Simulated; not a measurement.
# Mn2O6Ba2, PBE: a self-consistent calculation at fixed positions

Program: an electronic-structure code (development build), plane waves with its own PAW datasets. The cell is a known structure type with other elements put in, at an estimated volume. It was generated, and needn't be a real material.

## Input

Lengths are in Å, energies in eV and positions fractional. Keys for the starting density, mixing and convergence are left out.

```yaml
crystal:
  lattice:
    - [3.8903232, 0.0, 0.0]
    - [0.0, 3.8903232, 0.0]
    - [0.0, 0.0, 7.7806464]
  atoms:
    - { symbol: Mn, position: [0.0, 0.0, 0.0], spin: 3.0 }
    - { symbol: Mn, position: [0.0, 0.0, 0.5], spin: -3.0 }
    - { symbol: O, position: [0.5, 0.0, 0.0] }
    - { symbol: O, position: [0.5, 0.0, 0.5] }
    - { symbol: O, position: [0.0, 0.5, 0.0] }
    - { symbol: O, position: [0.0, 0.5, 0.5] }
    - { symbol: O, position: [0.0, 0.0, 0.25] }
    - { symbol: O, position: [0.0, 0.0, 0.75] }
    - { symbol: Ba, position: [0.5, 0.5, 0.25] }
    - { symbol: Ba, position: [0.5, 0.5, 0.75] }
kpoints:
  mp_grid: { grid: [5, 5, 3], shift: [0.5, 0.5, 0.5] }
magnetization:
  spin_polarized: true
scf:
  occupations: { method: fermi_dirac }
hamiltonian:
  pseudopotentials: { kind: paw }
  xc: pbe
basis:
  ecutwfc: 420
```

## Result

- Free energy: -23107.9758 eV per cell, -2310.7976 eV per atom (its zero depends on the PAW datasets)
- Energy extrapolated to zero smearing: -23107.9464 eV per cell
- Valence electrons: 86
- k-points at the start of the run: 12
- Spin: collinear
- Total spin moment of the cell: about 0.0 μB

Electrons near each atom are the smooth valence density's integral over a sphere (radii in Å: Mn 1.40, O 0.95, Ba 1.40). The spheres may overlap, only waves up to 11 Å⁻¹ are summed, and the values aren't ionic charges. The spin moments are the program's own, from other spheres that don't overlap.

| Atom | Electrons | Spin moment, μB |
|---|---|---|
| Mn 1 | 15.41 | 2.33 |
| Mn 2 | 15.41 | -2.33 |
| O 3 | 5.69 | 0.08 |
| O 4 | 5.69 | -0.08 |
| O 5 | 5.69 | 0.08 |
| O 6 | 5.69 | -0.08 |
| O 7 | 5.68 | 0.00 |
| O 8 | 5.68 | 0.00 |
| Ba 9 | 7.51 | 0.00 |
| Ba 10 | 7.51 | 0.00 |

Long-wave Fourier components of the smooth valence density, as the integral over the cell of the density times exp(-iG·r), in electrons:

| h k l | d, Å | Re | Im |
|---|---|---|---|
| 0 0 2 | 3.890 | 23.1 | 0.00 |
| 0 1 0 | 3.890 | 23.1 | 0.00 |
| 1 0 0 | 3.890 | 23.1 | 0.00 |
| 0 1 2 | 2.751 | 16.6 | 0.00 |
| 0 1 -2 | 2.751 | 16.6 | 0.00 |
| 1 0 2 | 2.751 | 16.6 | 0.00 |
| 1 0 -2 | 2.751 | 16.6 | 0.00 |
| 1 1 0 | 2.751 | 16.6 | 0.00 |
| 1 -1 0 | 2.751 | 16.6 | 0.00 |
| 1 1 2 | 2.246 | -7.63 | 0.00 |
| 1 1 -2 | 2.246 | -7.63 | 0.00 |
| 1 -1 2 | 2.246 | -7.63 | 0.00 |
| 1 -1 -2 | 2.246 | -7.63 | 0.00 |
| 0 0 4 | 1.945 | 33.3 | 0.00 |

This state isn't known to be the ground state.
